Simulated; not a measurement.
# Mo2Rb4O8, a composed functional: a self-consistent calculation at fixed positions

Program: an electronic-structure code (development build), plane waves with its own PAW datasets. The cell is a known structure type with other elements put in, at an estimated volume. It was generated, and needn't be a real material.

## Input

Lengths are in Å, energies in eV and positions fractional. Keys for the starting density, mixing and convergence are left out.

```yaml
crystal:
  lattice:
    - [0.0, 6.391572, 0.0]
    - [6.489321, -3.195786, 0.0]
    - [3.440854, 0.0, -7.136814]
  atoms:
    - { symbol: Mo, position: [0.17558, 0.35116, 0.77329] }
    - { symbol: Mo, position: [0.82442, 0.64884, 0.22671] }
    - { symbol: Rb, position: [0.8453, 0.6906, 0.745] }
    - { symbol: Rb, position: [0.1547, 0.3094, 0.255] }
    - { symbol: Rb, position: [0.5094, 0.0188, 0.7648] }
    - { symbol: Rb, position: [0.4906, 0.9812, 0.2352] }
    - { symbol: O, position: [0.3333, 0.6666, 0.6176] }
    - { symbol: O, position: [0.6667, 0.3334, 0.3824] }
    - { symbol: O, position: [0.0878, 0.1756, 0.6382] }
    - { symbol: O, position: [0.9122, 0.8244, 0.3618] }
    - { symbol: O, position: [0.3764, 0.286, 0.9215] }
    - { symbol: O, position: [0.0904, 0.714, 0.0785] }
    - { symbol: O, position: [0.6236, 0.714, 0.0785] }
    - { symbol: O, position: [0.9096, 0.286, 0.9215] }
kpoints:
  mp_grid: { grid: [3, 3, 3], shift: [0.0, 0.0, 0.5] }
magnetization:
  spin_polarized: false
scf:
  occupations: { method: gaussian, width: 0.2368 }
  lower_state_search: "off"
hamiltonian:
  pseudopotentials: { kind: paw }
  xc: { exchange: r2scan, correlation: pbe }
basis:
  ecutwfc: 500
```

## Result

- Free energy: -27602.9658 eV per cell, -1971.6404 eV per atom (its zero depends on the PAW datasets)
- Energy extrapolated to zero smearing: -27602.9658 eV per cell
- Valence electrons: 112
- k-points at the start of the run: 10
- Spin: not polarised

Electrons near each atom are the smooth valence density's integral over a sphere (radii in Å: Mo 1.40, Rb 1.40, O 0.95). The spheres may overlap, only waves up to 11 Å⁻¹ are summed, and the values aren't ionic charges.

| Atom | Electrons |
|---|---|
| Mo 1 | 13.57 |
| Mo 2 | 13.57 |
| Rb 3 | 7.48 |
| Rb 4 | 7.48 |
| Rb 5 | 7.48 |
| Rb 6 | 7.48 |
| O 7 | 5.65 |
| O 8 | 5.65 |
| O 9 | 5.66 |
| O 10 | 5.66 |
| O 11 | 5.69 |
| O 12 | 5.69 |
| O 13 | 5.69 |
| O 14 | 5.69 |

Long-wave Fourier components of the smooth valence density, as its integral over the cell times exp(-iG·r), in electrons:

| h k l | d, Å | Re | Im |
|---|---|---|---|
| 0 0 1 | 7.137 | 8.86 | 0.00 |
| 0 1 1 | 5.968 | 14.2 | 0.00 |
| 0 1 0 | 5.845 | -10.3 | 0.00 |
| 1 0 0 | 5.608 | 9.57 | 0.00 |
| 1 -1 0 | 5.608 | 9.57 | 0.00 |
| 1 0 1 | 4.938 | 18.2 | 0.00 |
| 1 -1 -1 | 4.938 | 18.2 | 0.00 |
| 1 0 -1 | 4.021 | -18.5 | 0.00 |
| 1 -1 1 | 4.021 | -18.5 | 0.00 |
| 0 1 2 | 3.888 | 21.8 | 0.00 |
| 0 1 -1 | 3.787 | -19.8 | 0.00 |
| 0 0 2 | 3.568 | -26.4 | 0.00 |
| 1 1 1 | 3.564 | -10.5 | 0.00 |
| 1 -2 -1 | 3.564 | -10.5 | 0.00 |

This state isn't known to be the ground state.
